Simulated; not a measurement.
# Pd3Zr3Si3, a composed functional: a self-consistent calculation at fixed positions

Program: an electronic-structure code (development build), plane waves with its own PAW datasets. The cell is a known structure type with other elements put in, then strained and with its atoms displaced. It was generated, and needn't be a real material.

## Input

Lengths are in Å, energies in eV and positions fractional. Keys for the starting density, mixing and convergence are left out.

```yaml
crystal:
  lattice:
    - [3.321115, 6.003678, -0.094101]
    - [-3.281332, 5.980709, 0.015591]
    - [-0.060258, -0.024901, 3.61294]
  atoms:
    - { symbol: Pd, position: [0.282717, 0.747862, 0.013152] }
    - { symbol: Pd, position: [0.740327, 0.986082, 0.976042] }
    - { symbol: Pd, position: [0.994375, 0.2323, 0.983274] }
    - { symbol: Zr, position: [0.598662, 0.435652, 0.485451] }
    - { symbol: Zr, position: [0.411327, 0.998327, 0.53038] }
    - { symbol: Zr, position: [0.962842, 0.579253, 0.521194] }
    - { symbol: Si, position: [0.990416, 0.999696, 0.482769] }
    - { symbol: Si, position: [0.334793, 0.35729, 0.967989] }
    - { symbol: Si, position: [0.639833, 0.665904, 0.970256] }
kpoints:
  mp_grid: { grid: [2, 2, 4], shift: [0, 0, 0] }
magnetization:
  spin_polarized: false
scf:
  occupations: { method: cold, width: 0.021 }
hamiltonian:
  pseudopotentials: { kind: paw }
  xc:
    exchange: hjs_pbesol
    correlation: pbesol
    exx: { coeff: 0.181, omega: 0.18 }
basis:
  ecutwfc: 420
```

## Result

The hybrid ran on the mesh above. Its free energy and density were then corrected to a 3×3×5 mesh, by adding the change that a PBEsol run showed between the two meshes.

- Free energy: -35070.8808 eV per cell, -3896.7645 eV per atom (its zero depends on the PAW datasets)
- Valence electrons: 102
- k-points at the start of the run: 12
- Spin: not polarised

Electrons near each atom are the smooth valence density's integral over a sphere (radii in Å: Pd 1.40, Zr 1.40, Si 1.40). The spheres may overlap, only waves up to 11 Å⁻¹ are summed, and the values aren't ionic charges.

| Atom | Electrons |
|---|---|
| Pd 1 | 17.80 |
| Pd 2 | 17.57 |
| Pd 3 | 17.67 |
| Zr 4 | 10.30 |
| Zr 5 | 10.14 |
| Zr 6 | 10.10 |
| Si 7 | 3.76 |
| Si 8 | 3.58 |
| Si 9 | 4.31 |

Long-wave Fourier components of the smooth valence density, as the integral over the cell of the density times exp(-iG·r), in electrons:

| h k l | d, Å | Re | Im |
|---|---|---|---|
| 1 1 0 | 5.992 | 8.41 | -7.74 |
| 1 0 0 | 5.797 | 4.53 | 3.57 |
| 0 1 0 | 5.765 | 9.24 | 2.64 |
| 0 0 1 | 3.611 | 19.8 | 4.48 |
| 2 1 0 | 3.427 | -19.2 | -15.2 |
| 1 2 0 | 3.408 | -16.1 | 12.0 |
| 1 -1 0 | 3.300 | -13.8 | 14.9 |
| 1 0 -1 | 3.115 | 12.4 | -2.62 |
| 1 1 -1 | 3.111 | 15.0 | 4.27 |
| 0 1 1 | 3.092 | 16.8 | 3.16 |
| 1 1 1 | 3.075 | 14.1 | -3.17 |
| 0 1 -1 | 3.030 | 13.7 | -1.82 |
| 1 0 1 | 3.017 | 8.25 | -0.14 |
| 2 2 0 | 2.996 | 0.67 | -11.2 |

This state isn't known to be the ground state.
